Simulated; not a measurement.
# Cu4N12, a composed functional: a self-consistent calculation at fixed positions

Program: an electronic-structure code (development build), plane waves with its own PAW datasets. The cell is disordered. It was generated, and needn't be a real material.

## Input

Lengths are in Å, energies in eV and positions fractional. Keys for the starting density, mixing and convergence are left out.

```yaml
crystal:
  lattice:
    - [6.193355, 0.8643, -0.024747]
    - [-0.348044, 6.289214, 0.232677]
    - [0.361732, -1.099317, 5.742328]
  atoms:
    - { symbol: Cu, position: [0.578861, 0.872192, 0.108346] }
    - { symbol: Cu, position: [0.735712, 0.406703, 0.150599] }
    - { symbol: Cu, position: [0.345553, 0.24493, 0.446148] }
    - { symbol: Cu, position: [0.053429, 0.620184, 0.714246] }
    - { symbol: "N", position: [0.430111, 0.530263, 0.878227] }
    - { symbol: "N", position: [0.240439, 0.97489, 0.71684] }
    - { symbol: "N", position: [0.350572, 0.597901, 0.268023] }
    - { symbol: "N", position: [0.648392, 0.605828, 0.615881] }
    - { symbol: "N", position: [0.011193, 0.684041, 0.28181] }
    - { symbol: "N", position: [0.399659, 0.227512, 0.998299] }
    - { symbol: "N", position: [0.081675, 0.273294, 0.894002] }
    - { symbol: "N", position: [0.577486, 0.029371, 0.711952] }
    - { symbol: "N", position: [0.060891, 0.010129, 0.238911] }
    - { symbol: "N", position: [0.748746, 0.2673, 0.54635] }
    - { symbol: "N", position: [0.889405, 0.94768, 0.542123] }
    - { symbol: "N", position: [0.908111, 0.003657, 0.913433] }
kpoints:
  mp_grid: { grid: [3, 3, 3], shift: [0.0, 0.5, 0.5] }
magnetization:
  spin_polarized: false
scf:
  occupations: { method: fermi_dirac }
  lower_state_search: "off"
hamiltonian:
  pseudopotentials: { kind: paw }
  xc: { exchange: { pbe: 0.42, slater: 0.58 }, correlation: pbe }
basis:
  ecutwfc: 420
```

## Result

- Free energy: -30701.5378 eV per cell, -1918.8461 eV per atom (its zero depends on the PAW datasets)
- Energy extrapolated to zero smearing: -30701.3601 eV per cell
- Valence electrons: 136
- k-points at the start of the run: 14
- Spin: not polarised

Electrons near each atom are the smooth valence density's integral over a sphere (radii in Å: Cu 1.40, N 1.02). The spheres may overlap, only waves up to 11 Å⁻¹ are summed, and the values aren't ionic charges.

| Atom | Electrons |
|---|---|
| Cu 1 | 17.80 |
| Cu 2 | 17.81 |
| Cu 3 | 17.83 |
| Cu 4 | 17.81 |
| N 5 | 4.12 |
| N 6 | 4.09 |
| N 7 | 4.10 |
| N 8 | 4.08 |
| N 9 | 4.11 |
| N 10 | 4.12 |
| N 11 | 4.11 |
| N 12 | 4.12 |
| N 13 | 4.08 |
| N 14 | 4.11 |
| N 15 | 4.11 |
| N 16 | 4.14 |

Long-wave Fourier components of the smooth valence density, as its integral over the cell times exp(-iG·r), in electrons:

| h k l | d, Å | Re | Im |
|---|---|---|---|
| 1 0 0 | 6.226 | -7.41 | 4.20 |
| 0 1 0 | 6.203 | -6.62 | -4.64 |
| 0 0 1 | 5.782 | 3.40 | -4.95 |
| 0 1 -1 | 4.607 | 11.6 | 11.6 |
| 1 1 0 | 4.604 | -15.0 | 9.42 |
| 1 0 1 | 4.335 | 5.69 | 38.8 |
| 1 -1 0 | 4.211 | -2.80 | -13.7 |
| 1 0 -1 | 4.145 | -20.7 | -2.19 |
| 0 1 1 | 3.931 | -7.30 | 8.17 |
| 1 1 -1 | 3.758 | 21.9 | -15.1 |
| 1 -1 1 | 3.651 | -10.8 | 8.69 |
| 1 1 1 | 3.463 | -12.8 | -23.8 |
| 1 -1 -1 | 3.201 | -8.81 | 24.1 |
| 2 0 0 | 3.113 | 5.38 | -7.21 |

This state isn't known to be the ground state.
